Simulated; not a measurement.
# Te4Au2Br2, PBE: a self-consistent calculation at fixed positions

Program: an electronic-structure code (development build), plane waves with its own PAW datasets. The cell is a known structure type with other elements put in, at an estimated volume. It was generated, and needn't be a real material.

## Input

Lengths are in Å, energies in eV and positions fractional. Keys for the starting density, mixing and convergence are left out.

```yaml
crystal:
  lattice:
    - [4.036592, 0.0, 0.0]
    - [2.018296, -5.95799, 0.0]
    - [0.0, 0.0, -8.80921]
  atoms:
    - { symbol: Te, position: [0.61077, 0.77846, 0.94839] }
    - { symbol: Te, position: [0.38923, 0.22154, 0.44839] }
    - { symbol: Te, position: [0.38923, 0.22154, 0.05161] }
    - { symbol: Te, position: [0.61077, 0.77846, 0.55161] }
    - { symbol: Au, position: [0.08659, 0.82682, 0.75] }
    - { symbol: Au, position: [0.91341, 0.17318, 0.25] }
    - { symbol: Br, position: [0.8391, 0.3218, 0.75] }
    - { symbol: Br, position: [0.1609, 0.6782, 0.25] }
kpoints:
  mp_grid: { grid: [5, 3, 2], shift: [0.5, 0.5, 0.5] }
magnetization:
  spin_polarized: false
scf:
  occupations: { method: fermi_dirac }
  lower_state_search: "off"
hamiltonian:
  pseudopotentials: { kind: paw }
  xc: pbe
basis:
  ecutwfc: 420
```

## Result

- Free energy: -59786.0673 eV per cell, -7473.2584 eV per atom (its zero depends on the PAW datasets)
- Energy extrapolated to zero smearing: -59786.0565 eV per cell
- Valence electrons: 116
- k-points at the start of the run: 8
- Spin: not polarised

Electrons near each atom are the smooth valence density's integral over a sphere (radii in Å: Te 1.40, Au 1.40, Br 1.40). The spheres may overlap, only waves up to 11 Å⁻¹ are summed, and the values aren't ionic charges.

| Atom | Electrons |
|---|---|
| Te 1 | 14.06 |
| Te 2 | 14.06 |
| Te 3 | 14.06 |
| Te 4 | 14.06 |
| Au 5 | 17.93 |
| Au 6 | 17.93 |
| Br 7 | 6.04 |
| Br 8 | 6.04 |

Long-wave Fourier components of the smooth valence density, as the integral over the cell of the density times exp(-iG·r), in electrons:

| h k l | d, Å | Re | Im |
|---|---|---|---|
| 0 1 0 | 5.958 | 20.1 | 0.00 |
| 0 1 1 | 4.935 | -34.5 | 0.00 |
| 0 1 -1 | 4.935 | 34.5 | 0.00 |
| 0 0 2 | 4.405 | -0.93 | 0.00 |
| 1 0 0 | 3.823 | -6.08 | 0.00 |
| 1 1 0 | 3.823 | -6.08 | 0.00 |
| 0 1 2 | 3.542 | -3.03 | 0.00 |
| 0 1 -2 | 3.542 | -3.03 | 0.00 |
| 1 0 1 | 3.507 | -1.07 | 0.00 |
| 1 0 -1 | 3.507 | 1.07 | 0.00 |
| 1 1 1 | 3.507 | 1.07 | 0.00 |
| 1 1 -1 | 3.507 | -1.07 | 0.00 |
| 0 2 0 | 2.979 | -51.6 | 0.00 |
| 1 0 2 | 2.887 | -44.2 | 0.00 |

This state isn't known to be the ground state.
